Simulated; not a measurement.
# Te2S2Lu, a composed functional: a self-consistent calculation at fixed positions

Program: an electronic-structure code (development build), plane waves with its own PAW datasets. The cell is a crystal's, with a point defect. It was generated, and needn't be a real material.

## Input

Lengths are in Å, energies in eV and positions fractional. Keys for the starting density, mixing and convergence are left out.

```yaml
crystal:
  lattice:
    - [3.870695, -0.033628, 0.016602]
    - [-0.033628, 4.073358, 0.057577]
    - [0.036178, 0.125472, 8.845997]
  atoms:
    - { symbol: Te, position: [0.989241, 0.53023, 0.622073] }
    - { symbol: Te, position: [0.609057, 0.039967, 0.359903] }
    - { symbol: S, position: [0.05783, 0.02254, 0.008929] }
    - { symbol: S, position: [0.519186, 0.513838, 0.006077] }
    - { symbol: Lu, position: [0.522096, 0.004483, 0.702882] }
kpoints:
  mp_grid: { grid: [5, 5, 2], shift: [0.5, 0.5, 0.5] }
magnetization:
  spin_polarized: false
scf:
  occupations: { method: fermi_dirac, width: 0.0438 }
  lower_state_search: "off"
hamiltonian:
  pseudopotentials: { kind: paw }
  xc:
    exchange: { pbe: { weight: 1.0, kappa: 0.827, mu: 0.2149 } }
    correlation: pbesol
basis:
  ecutwfc: 420
```

## Result

- Free energy: -30521.8852 eV per cell, -6104.3770 eV per atom (its zero depends on the PAW datasets)
- Energy extrapolated to zero smearing: -30521.8701 eV per cell
- Valence electrons: 69
- k-points at the start of the run: 25
- Spin: not polarised

Electrons near each atom are the smooth valence density's integral over a sphere (radii in Å: Te 1.40, S 1.32, Lu 1.40). The spheres may overlap, only waves up to 11 Å⁻¹ are summed, and the values aren't ionic charges.

| Atom | Electrons |
|---|---|
| Te 1 | 14.28 |
| Te 2 | 13.90 |
| S 3 | 4.92 |
| S 4 | 4.92 |
| Lu 5 | 22.90 |

Long-wave Fourier components of the smooth valence density, as its integral over the cell times exp(-iG·r), in electrons:

| h k l | d, Å | Re | Im |
|---|---|---|---|
| 0 0 1 | 8.843 | -16.2 | 20.9 |
| 0 0 2 | 4.421 | -10.7 | -12.5 |
| 0 1 0 | 4.072 | 19.5 | -1.41 |
| 1 0 0 | 3.870 | -16.9 | 9.78 |
| 0 1 1 | 3.739 | -7.71 | 2.67 |
| 0 1 -1 | 3.659 | -1.58 | -2.28 |
| 1 0 1 | 3.557 | 5.01 | -10.3 |
| 1 0 -1 | 3.534 | 0.71 | -2.35 |
| 0 1 2 | 3.038 | -12.5 | 9.26 |
| 0 1 -2 | 2.954 | -19.7 | -7.53 |
| 0 0 3 | 2.948 | 32.1 | -8.80 |
| 1 0 2 | 2.925 | 11.5 | -10.4 |
| 1 0 -2 | 2.900 | 18.9 | 3.18 |
| 1 -1 0 | 2.829 | -28.5 | 2.71 |

This state isn't known to be the ground state.
